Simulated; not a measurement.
# AgCuO6Ti2F2, PBE: a self-consistent calculation at fixed positions

Program: an electronic-structure code (development build), plane waves with its own PAW datasets. The cell is a crystal's, with a point defect. It was generated, and needn't be a real material.

## Input

Lengths are in Å, energies in eV and positions fractional. Keys for the starting density, mixing and convergence are left out.

```yaml
crystal:
  lattice:
    - [3.500061, 5.429745, 0.096528]
    - [-3.638346, 5.500214, 0.029134]
    - [0.338975, 0.456657, 3.898552]
  atoms:
    - { symbol: Ag, position: [0.645011, 0.81624, 0.289184] }
    - { symbol: Cu, position: [0.3456, 0.209149, 0.706932] }
    - { symbol: O, position: [0.307636, 0.496656, 0.735878] }
    - { symbol: O, position: [0.686978, 0.516799, 0.283644] }
    - { symbol: O, position: [0.397117, 0.892371, 0.669575] }
    - { symbol: O, position: [0.616491, 0.111479, 0.29445] }
    - { symbol: Ti, position: [0.168458, 0.793837, 0.750801] }
    - { symbol: Ti, position: [0.844646, 0.21923, 0.268706] }
    - { symbol: O, position: [0.072733, 0.842577, 0.238265] }
    - { symbol: O, position: [0.915182, 0.140157, 0.761826] }
    - { symbol: F, position: [0.856297, 0.750526, 0.830425] }
    - { symbol: F, position: [0.15281, 0.246161, 0.170527] }
kpoints:
  mp_grid: { grid: [3, 3, 5], shift: [0.0, 0.0, 0.0] }
magnetization:
  spin_polarized: false
scf:
  occupations: { method: fermi_dirac, width: 0.0104 }
  lower_state_search: "off"
hamiltonian:
  pseudopotentials: { kind: paw }
  xc: pbe
basis:
  ecutwfc: 420
```

## Result

- Free energy: -24236.3922 eV per cell, -2019.6993 eV per atom (its zero depends on the PAW datasets)
- Energy extrapolated to zero smearing: -24236.3907 eV per cell
- Valence electrons: 112
- k-points at the start of the run: 23
- Spin: not polarised

Electrons near each atom are the smooth valence density's integral over a sphere (radii in Å: Ag 1.40, Cu 1.40, O 0.95, Ti 1.40, F 0.96). The spheres may overlap, only waves up to 11 Å⁻¹ are summed, and the values aren't ionic charges.

| Atom | Electrons |
|---|---|
| Ag 1 | 18.72 |
| Cu 2 | 18.76 |
| O 3 | 5.64 |
| O 4 | 5.67 |
| O 5 | 5.73 |
| O 6 | 5.69 |
| Ti 7 | 11.94 |
| Ti 8 | 11.74 |
| O 9 | 5.62 |
| O 10 | 5.61 |
| F 11 | 6.69 |
| F 12 | 6.68 |

Long-wave Fourier components of the smooth valence density, as its integral over the cell times exp(-iG·r), in electrons:

| h k l | d, Å | Re | Im |
|---|---|---|---|
| 0 1 0 | 6.038 | 20.1 | -0.93 |
| 1 0 0 | 5.848 | -4.42 | -1.16 |
| 1 1 0 | 5.419 | -12.4 | 1.49 |
| 0 0 1 | 3.890 | -7.40 | 0.91 |
| 1 -1 0 | 3.551 | 10.6 | 0.66 |
| 1 0 1 | 3.489 | 48.8 | -0.63 |
| 1 1 1 | 3.373 | -12.5 | 1.20 |
| 0 1 -1 | 3.287 | -6.88 | 2.16 |
| 1 2 0 | 3.266 | -5.38 | 2.16 |
| 0 1 1 | 3.253 | 0.19 | 0.26 |
| 2 1 0 | 3.176 | 34.5 | 1.30 |
| 1 0 -1 | 3.035 | -24.2 | 0.64 |
| 0 2 0 | 3.019 | -36.5 | 1.95 |
| 1 1 -1 | 2.983 | 16.9 | 1.90 |

This state isn't known to be the ground state.
